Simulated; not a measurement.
# Ru2As4, a composed functional: a self-consistent calculation at fixed positions

Program: an electronic-structure code (development build), plane waves with its own PAW datasets. The cell is a known structure type with other elements put in, at an estimated volume. It was generated, and needn't be a real material.

## Input

Lengths are in Å, energies in eV and positions fractional. Keys for the starting density, mixing and convergence are left out.

```yaml
crystal:
  lattice:
    - [5.430172, 0.0, 0.0]
    - [0.0, 6.252196, 0.0]
    - [0.0, 0.0, 3.046665]
  atoms:
    - { symbol: Ru, position: [0.0, 0.0, 0.0] }
    - { symbol: Ru, position: [0.5, 0.5, 0.5] }
    - { symbol: As, position: [0.1617, 0.3727, 0.0] }
    - { symbol: As, position: [0.8383, 0.6273, 0.0] }
    - { symbol: As, position: [0.6617, 0.1273, 0.5] }
    - { symbol: As, position: [0.3383, 0.8727, 0.5] }
kpoints:
  mp_grid: { grid: [4, 3, 6], shift: [0.5, 0.5, 0.0] }
magnetization:
  spin_polarized: false
scf:
  occupations: { method: fermi_dirac, width: 0.018 }
  lower_state_search: "off"
hamiltonian:
  pseudopotentials: { kind: paw }
  xc: { exchange: rpw86, correlation: pbe }
basis:
  ecutwfc: 420
```

## Result

- Free energy: -31398.6419 eV per cell, -5233.1070 eV per atom (its zero depends on the PAW datasets)
- Energy extrapolated to zero smearing: -31398.6419 eV per cell
- Valence electrons: 92
- k-points at the start of the run: 16
- Spin: not polarised

Electrons near each atom are the smooth valence density's integral over a sphere (radii in Å: Ru 1.40, As 1.40). The spheres may overlap, only waves up to 11 Å⁻¹ are summed, and the values aren't ionic charges.

| Atom | Electrons |
|---|---|
| Ru 1 | 15.33 |
| Ru 2 | 15.33 |
| As 3 | 14.30 |
| As 4 | 14.30 |
| As 5 | 14.30 |
| As 6 | 14.30 |

Long-wave Fourier components of the smooth valence density, as its integral over the cell times exp(-iG·r), in electrons:

| h k l | d, Å | Re | Im |
|---|---|---|---|
| 1 1 0 | 4.100 | 6.78 | 0.00 |
| 1 -1 0 | 4.100 | 6.78 | 0.00 |
| 0 2 0 | 3.126 | 18.7 | 0.00 |
| 0 1 1 | 2.739 | -8.59 | 0.00 |
| 0 1 -1 | 2.739 | -8.59 | 0.00 |
| 2 0 0 | 2.715 | 0.75 | 0.00 |
| 1 2 0 | 2.709 | 31.6 | 0.00 |
| 1 -2 0 | 2.709 | -31.6 | 0.00 |
| 1 0 1 | 2.657 | 36.7 | 0.00 |
| 1 0 -1 | 2.657 | 36.7 | 0.00 |
| 2 1 0 | 2.490 | -22.5 | 0.00 |
| 2 -1 0 | 2.490 | 22.5 | 0.00 |
| 1 1 1 | 2.445 | -21.1 | 0.00 |
| 1 1 -1 | 2.445 | -21.1 | 0.00 |

This state isn't known to be the ground state.
